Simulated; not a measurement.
# PtLi, r2SCAN: a self-consistent calculation at fixed positions

Program: an electronic-structure code (development build), plane waves with its own PAW datasets. The cell is a crystal's, with a point defect. It was generated, and needn't be a real material.

## Input

Lengths are in Å, energies in eV and positions fractional. Keys for the starting density, mixing and convergence are left out.

```yaml
crystal:
  lattice:
    - [2.741972, -0.082193, 0.036298]
    - [-1.442168, 2.455599, 0.043304]
    - [0.056231, 0.109925, 4.334287]
  atoms:
    - { symbol: Pt, position: [0.346226, 0.685714, 0.492936] }
    - { symbol: Li, position: [0.008977, 0.020479, 0.995254] }
kpoints:
  mp_grid: { grid: [8, 7, 4], shift: [0.0, 0.0, 0.5] }
magnetization:
  spin_polarized: false
scf:
  occupations: { method: fermi_dirac }
  lower_state_search: "off"
hamiltonian:
  pseudopotentials: { kind: paw }
  xc: r2scan
basis:
  ecutwfc: 500
```

## Result

- Free energy: -12743.1304 eV per cell, -6371.5652 eV per atom (its zero depends on the PAW datasets)
- Energy extrapolated to zero smearing: -12743.1193 eV per cell
- Valence electrons: 21
- k-points at the start of the run: 112
- Spin: not polarised

Electrons near each atom are the smooth valence density's integral over a sphere (radii in Å: Pt 1.40, Li 1.40). The spheres may overlap, only waves up to 11 Å⁻¹ are summed, and the values aren't ionic charges.

| Atom | Electrons |
|---|---|
| Pt 1 | 17.04 |
| Li 2 | 2.96 |

Long-wave Fourier components of the smooth valence density, as its integral over the cell times exp(-iG·r), in electrons:

| h k l | d, Å | Re | Im |
|---|---|---|---|
| 0 0 1 | 4.329 | -11.8 | -0.56 |
| 1 -1 0 | 2.444 | -2.93 | 7.45 |
| 0 1 0 | 2.409 | -1.69 | 7.62 |
| 1 0 0 | 2.321 | -2.96 | -6.73 |
| 0 0 2 | 2.164 | 8.55 | 0.72 |
| 0 1 1 | 2.153 | 4.69 | -6.66 |
| 1 -1 -1 | 2.129 | 5.04 | -6.08 |
| 1 -1 1 | 2.128 | 5.57 | -5.64 |
| 1 0 1 | 2.088 | 5.18 | 5.77 |
| 0 1 -1 | 2.060 | 3.86 | -6.52 |
| 1 0 -1 | 2.005 | 5.36 | 4.96 |
| 0 1 2 | 1.653 | -0.70 | 3.69 |
| 1 0 2 | 1.623 | -0.70 | -3.56 |
| 1 -1 -2 | 1.621 | -0.55 | 3.64 |

This state isn't known to be the ground state.
